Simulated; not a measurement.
# La3Bi3Ga, a composed functional: a self-consistent calculation at fixed positions

Program: an electronic-structure code (development build), plane waves with its own PAW datasets. The cell is a known structure type with other elements put in, then strained and with its atoms displaced. It was generated, and needn't be a real material.

## Input

Lengths are in Å, energies in eV and positions fractional. Keys for the starting density, mixing and convergence are left out.

```yaml
crystal:
  lattice:
    - [6.046803, -0.014106, -0.008092]
    - [-0.014106, 6.123595, 0.014308]
    - [-0.008092, 0.014308, 6.125233]
  atoms:
    - { symbol: La, position: [0.521534, 0.502128, 0.985618] }
    - { symbol: La, position: [0.009985, 0.496467, 0.488898] }
    - { symbol: La, position: [0.489387, 0.000597, 0.509102] }
    - { symbol: Bi, position: [0.499359, 0.013246, 0.998284] }
    - { symbol: Bi, position: [0.021738, 0.488023, 0.003604] }
    - { symbol: Bi, position: [0.996978, 0.027841, 0.498128] }
    - { symbol: Ga, position: [0.520863, 0.520979, 0.497563] }
kpoints:
  mp_grid: { grid: [3, 3, 3], shift: [0.5, 0.5, 0.0] }
magnetization:
  spin_polarized: false
scf:
  occupations: { method: fermi_dirac }
  lower_state_search: "off"
hamiltonian:
  pseudopotentials: { kind: paw }
  xc:
    exchange: { pbe: { weight: 1.0, kappa: 0.624, mu: 0.1894 } }
    correlation: pbe
basis:
  ecutwfc: 420
```

## Result

- Free energy: -59426.9458 eV per cell, -8489.5637 eV per atom (its zero depends on the PAW datasets)
- Energy extrapolated to zero smearing: -59426.7963 eV per cell
- Valence electrons: 91
- k-points at the start of the run: 14
- Spin: not polarised

Electrons near each atom are the smooth valence density's integral over a sphere (radii in Å: La 1.40, Bi 1.40, Ga 1.40). The spheres may overlap, only waves up to 11 Å⁻¹ are summed, and the values aren't ionic charges.

| Atom | Electrons |
|---|---|
| La 1 | 8.35 |
| La 2 | 8.36 |
| La 3 | 8.35 |
| Bi 4 | 13.01 |
| Bi 5 | 13.03 |
| Bi 6 | 13.03 |
| Ga 7 | 12.04 |

Long-wave Fourier components of the smooth valence density, as its integral over the cell times exp(-iG·r), in electrons:

| h k l | d, Å | Re | Im |
|---|---|---|---|
| 0 0 1 | 6.125 | -7.45 | 0.17 |
| 0 1 0 | 6.123 | -7.55 | -2.77 |
| 1 0 0 | 6.047 | -7.36 | 0.05 |
| 0 1 1 | 4.341 | -6.49 | -0.32 |
| 0 1 -1 | 4.321 | -6.40 | -1.61 |
| 1 -1 0 | 4.313 | -6.41 | 2.74 |
| 1 0 -1 | 4.309 | -6.51 | 0.30 |
| 1 0 1 | 4.298 | -6.66 | -3.16 |
| 1 1 0 | 4.293 | -6.94 | -4.04 |
| 1 -1 -1 | 3.535 | -22.2 | -1.75 |
| 1 -1 1 | 3.518 | -21.8 | -0.99 |
| 1 1 1 | 3.518 | -21.8 | 5.08 |
| 1 1 -1 | 3.513 | -21.9 | 4.31 |
| 0 0 2 | 3.063 | 45.6 | 1.10 |

This state isn't known to be the ground state.
